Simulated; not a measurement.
# LaBi2, r2SCAN: a self-consistent calculation at fixed positions

Program: an electronic-structure code (development build), plane waves with its own PAW datasets. The cell is a known structure type with other elements put in, then strained and with its atoms displaced. It was generated, and needn't be a real material.

## Input

Lengths are in Å, energies in eV and positions fractional. Keys for the starting density, mixing and convergence are left out.

```yaml
crystal:
  lattice:
    - [2.683305, 4.592026, 0.067092]
    - [-2.589687, 4.537976, -0.02131]
    - [0.064902, 0.019406, 3.89077]
  atoms:
    - { symbol: La, position: [0.99456, 0.040482, 0.036293] }
    - { symbol: Bi, position: [0.371837, 0.230437, 0.525634] }
    - { symbol: Bi, position: [0.579049, 0.718306, 0.454139] }
kpoints:
  mp_grid: { grid: [4, 4, 5], shift: [0.5, 0.0, 0.0] }
magnetization:
  spin_polarized: false
scf:
  occupations: { method: fermi_dirac, width: 0.0342 }
  lower_state_search: "off"
hamiltonian:
  pseudopotentials: { kind: paw }
  xc: r2scan
basis:
  ecutwfc: 500
```

## Result

- Free energy: -31085.6373 eV per cell, -10361.8791 eV per atom (its zero depends on the PAW datasets)
- Energy extrapolated to zero smearing: -31085.6344 eV per cell
- Valence electrons: 41
- k-points at the start of the run: 40
- Spin: not polarised

Electrons near each atom are the smooth valence density's integral over a sphere (radii in Å: La 1.40, Bi 1.40). The spheres may overlap, only waves up to 11 Å⁻¹ are summed, and the values aren't ionic charges.

| Atom | Electrons |
|---|---|
| La 1 | 8.22 |
| Bi 2 | 13.27 |
| Bi 3 | 13.26 |

Long-wave Fourier components of the smooth valence density, as its integral over the cell times exp(-iG·r), in electrons:

| h k l | d, Å | Re | Im |
|---|---|---|---|
| 1 0 0 | 4.604 | -10.8 | -2.54 |
| 1 1 0 | 4.564 | -5.60 | -5.51 |
| 0 1 0 | 4.524 | 5.55 | -1.88 |
| 0 0 1 | 3.889 | -14.0 | -2.55 |
| 1 0 1 | 3.022 | 18.0 | 2.33 |
| 0 1 -1 | 2.985 | 1.01 | -0.38 |
| 1 1 1 | 2.974 | 8.99 | 0.47 |
| 1 1 -1 | 2.946 | 15.0 | 2.90 |
| 1 0 -1 | 2.923 | 13.4 | 1.84 |
| 0 1 1 | 2.915 | 7.20 | -0.86 |
| 2 1 0 | 2.659 | 14.6 | 5.27 |
| 1 -1 0 | 2.635 | 11.6 | 0.83 |
| 1 2 0 | 2.612 | 12.9 | 3.78 |
| 2 0 0 | 2.302 | 4.94 | 1.05 |

This state isn't known to be the ground state.
